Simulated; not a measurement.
# Ru4La2, r2SCAN: a self-consistent calculation at fixed positions

Program: an electronic-structure code (development build), plane waves with its own PAW datasets. The cell is strained, with displaced atoms. It was generated, and needn't be a real material.

## Input

Lengths are in Å, energies in eV and positions fractional. Keys for the starting density, mixing and convergence are left out.

```yaml
crystal:
  lattice:
    - [0.012696, 3.901475, 3.958118]
    - [3.85276, 0.039899, 3.930915]
    - [3.94449, 3.966004, -0.051832]
  atoms:
    - { symbol: Ru, position: [0.619277, 0.630957, 0.618552] }
    - { symbol: Ru, position: [0.124777, 0.623409, 0.622801] }
    - { symbol: Ru, position: [0.624, 0.621202, 0.12463] }
    - { symbol: Ru, position: [0.629448, 0.122896, 0.62623] }
    - { symbol: La, position: [0.002534, 0.995772, 0.00441] }
    - { symbol: La, position: [0.247055, 0.254545, 0.240903] }
kpoints:
  mp_grid: { grid: [4, 4, 4], shift: [0.0, 0.5, 0.5] }
magnetization:
  spin_polarized: false
scf:
  occupations: { method: fermi_dirac }
  lower_state_search: "off"
hamiltonian:
  pseudopotentials: { kind: paw }
  xc: r2scan
basis:
  ecutwfc: 500
```

## Result

- Free energy: -36092.6652 eV per cell, -6015.4442 eV per atom (its zero depends on the PAW datasets)
- Energy extrapolated to zero smearing: -36092.5320 eV per cell
- Valence electrons: 86
- k-points at the start of the run: 32
- Spin: not polarised

Electrons near each atom are the smooth valence density's integral over a sphere (radii in Å: Ru 1.40, La 1.40). The spheres may overlap, only waves up to 11 Å⁻¹ are summed, and the values aren't ionic charges.

| Atom | Electrons |
|---|---|
| Ru 1 | 15.08 |
| Ru 2 | 15.09 |
| Ru 3 | 15.09 |
| Ru 4 | 15.08 |
| La 5 | 8.31 |
| La 6 | 8.31 |

Long-wave Fourier components of the smooth valence density, as its integral over the cell times exp(-iG·r), in electrons:

| h k l | d, Å | Re | Im |
|---|---|---|---|
| 0 0 1 | 4.613 | -11.2 | 10.6 |
| 1 1 1 | 4.533 | -11.5 | -11.3 |
| 1 0 0 | 4.512 | -11.2 | 11.0 |
| 0 1 0 | 4.470 | -11.2 | 11.5 |
| 1 1 0 | 3.970 | 0.38 | 0.10 |
| 1 0 1 | 3.913 | 0.21 | -0.64 |
| 0 1 1 | 3.891 | -0.06 | -0.17 |
| 1 0 -1 | 2.807 | 6.88 | -0.24 |
| 1 1 2 | 2.796 | 6.82 | -0.75 |
| 0 1 -1 | 2.795 | 6.78 | -1.23 |
| 2 1 1 | 2.779 | 6.75 | -0.91 |
| 1 2 1 | 2.751 | 6.60 | 0.96 |
| 1 -1 0 | 2.723 | 6.44 | 0.94 |
| 1 1 -1 | 2.409 | 13.4 | -12.9 |

This state isn't known to be the ground state.
